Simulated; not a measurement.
# Ga8H8Sn8Ba8, a composed functional: a self-consistent calculation at fixed positions

Program: an electronic-structure code (development build), plane waves with its own PAW datasets. The cell is a slab in vacuum. It was generated, and needn't be a real material.

## Input

Lengths are in Å, energies in eV and positions fractional. Keys for the starting density, mixing and convergence are left out.

```yaml
crystal:
  lattice:
    - [4.595735, 0.0, 0.0]
    - [0.01683, -5.410024, 0.0]
    - [0.0, 0.0, 47.25167832]
  atoms:
    - { symbol: Ga, position: [0.589782, 0.596072, 0.20255133] }
    - { symbol: Ga, position: [0.08305, 0.610644, 0.29139095] }
    - { symbol: Ga, position: [0.577008, 0.579793, 0.36982481] }
    - { symbol: Ga, position: [0.07041, 0.560371, 0.45480114] }
    - { symbol: Ga, position: [0.587993, 0.565574, 0.54209545] }
    - { symbol: Ga, position: [0.144042, 0.549313, 0.62405525] }
    - { symbol: Ga, position: [0.645696, 0.536214, 0.70484883] }
    - { symbol: Ga, position: [0.094078, 0.554608, 0.79177512] }
    - { symbol: H, position: [0.583151, 0.944362, 0.20669489] }
    - { symbol: H, position: [0.062843, 0.879911, 0.29190975] }
    - { symbol: H, position: [0.550655, 0.882395, 0.375673] }
    - { symbol: H, position: [0.102173, 0.843548, 0.45869766] }
    - { symbol: H, position: [0.599312, 0.851025, 0.54027838] }
    - { symbol: H, position: [0.088805, 0.845218, 0.62528793] }
    - { symbol: H, position: [0.538969, 0.841863, 0.70799569] }
    - { symbol: H, position: [0.086857, 0.865115, 0.79491773] }
    - { symbol: Sn, position: [0.101269, 0.450663, 0.23694616] }
    - { symbol: Sn, position: [0.623899, 0.43804, 0.32128188] }
    - { symbol: Sn, position: [0.103431, 0.426011, 0.40245199] }
    - { symbol: Sn, position: [0.555439, 0.4504, 0.48234171] }
    - { symbol: Sn, position: [0.04182, 0.426203, 0.57301289] }
    - { symbol: Sn, position: [0.594796, 0.393772, 0.65006755] }
    - { symbol: Sn, position: [0.102163, 0.393554, 0.73381205] }
    - { symbol: Sn, position: [0.583663, 0.388088, 0.82011221] }
    - { symbol: Ba, position: [0.077571, 0.021354, 0.17988779] }
    - { symbol: Ba, position: [0.586563, 0.026903, 0.2570813] }
    - { symbol: Ba, position: [0.043849, 0.976869, 0.34866826] }
    - { symbol: Ba, position: [0.568166, 0.96852, 0.4296024] }
    - { symbol: Ba, position: [0.073604, 0.966877, 0.51347809] }
    - { symbol: Ba, position: [0.585524, 0.96761, 0.59501622] }
    - { symbol: Ba, position: [0.099973, 0.95684, 0.67468956] }
    - { symbol: Ba, position: [0.640526, 0.898789, 0.76788402] }
kpoints:
  mp_grid: { grid: [4, 4, 1], shift: [0.0, 0.0, 0.0] }
magnetization:
  spin_polarized: false
scf:
  occupations: { method: methfessel_paxton, width: 0.0231 }
  lower_state_search: "off"
hamiltonian:
  pseudopotentials: { kind: paw }
  xc: { exchange: r2scan, correlation: pbe }
efield:
  axis: 3
  dipole_correction: true
basis:
  ecutwfc: 500
```

## Result

- Free energy: -126476.2923 eV per cell, -3952.3841 eV per atom (its zero depends on the PAW datasets)
- Energy extrapolated to zero smearing: -126476.2922 eV per cell
- Valence electrons: 304
- k-points at the start of the run: 10
- Spin: not polarised

Electrons near each atom are the smooth valence density's integral over a sphere (radii in Å: Ga 1.40, H 0.66, Sn 1.40, Ba 1.40). The spheres may overlap, only waves up to 11 Å⁻¹ are summed, and the values aren't ionic charges.

| Atom | Electrons |
|---|---|
| Ga 1 | 11.86 |
| Ga 2 | 12.25 |
| Ga 3 | 12.22 |
| Ga 4 | 12.30 |
| Ga 5 | 12.16 |
| Ga 6 | 12.28 |
| Ga 7 | 12.07 |
| Ga 8 | 12.11 |
| H 9 | 0.67 |
| H 10 | 0.76 |
| H 11 | 0.70 |
| H 12 | 0.73 |
| H 13 | 0.73 |
| H 14 | 0.71 |
| H 15 | 0.66 |
| H 16 | 0.67 |
| Sn 17 | 12.29 |
| Sn 18 | 12.37 |
| Sn 19 | 12.33 |
| Sn 20 | 12.30 |
| Sn 21 | 12.38 |
| Sn 22 | 12.37 |
| Sn 23 | 12.24 |
| Sn 24 | 12.09 |
| Ba 25 | 7.32 |
| Ba 26 | 7.37 |
| Ba 27 | 7.37 |
| Ba 28 | 7.35 |
| Ba 29 | 7.33 |
| Ba 30 | 7.36 |
| Ba 31 | 7.37 |
| Ba 32 | 7.36 |

Long-wave Fourier components of the smooth valence density, as the integral over the cell of the density times exp(-iG·r), in electrons:

| h k l | d, Å | Re | Im |
|---|---|---|---|
| 0 0 1 | 47.252 | -125 | 1.24 |
| 0 0 2 | 23.626 | -61.7 | 1.19 |
| 0 0 3 | 15.751 | 0.79 | 1.28 |
| 0 0 4 | 11.813 | 22.6 | -1.29 |
| 0 0 5 | 9.450 | 31.4 | -4.97 |
| 0 0 6 | 7.875 | 3.12 | 2.41 |
| 0 0 7 | 6.750 | -19.7 | 0.01 |
| 0 0 8 | 5.907 | -20.4 | 8.77 |
| 0 1 0 | 5.410 | -106 | 8.29 |
| 0 1 1 | 5.375 | 58.1 | -16.4 |
| 0 1 -1 | 5.375 | 33.8 | 4.48 |
| 0 1 2 | 5.274 | 19.7 | -8.55 |
| 0 1 -2 | 5.274 | 21.5 | 8.89 |
| 0 0 9 | 5.250 | 3.92 | -5.89 |

This state isn't known to be the ground state.
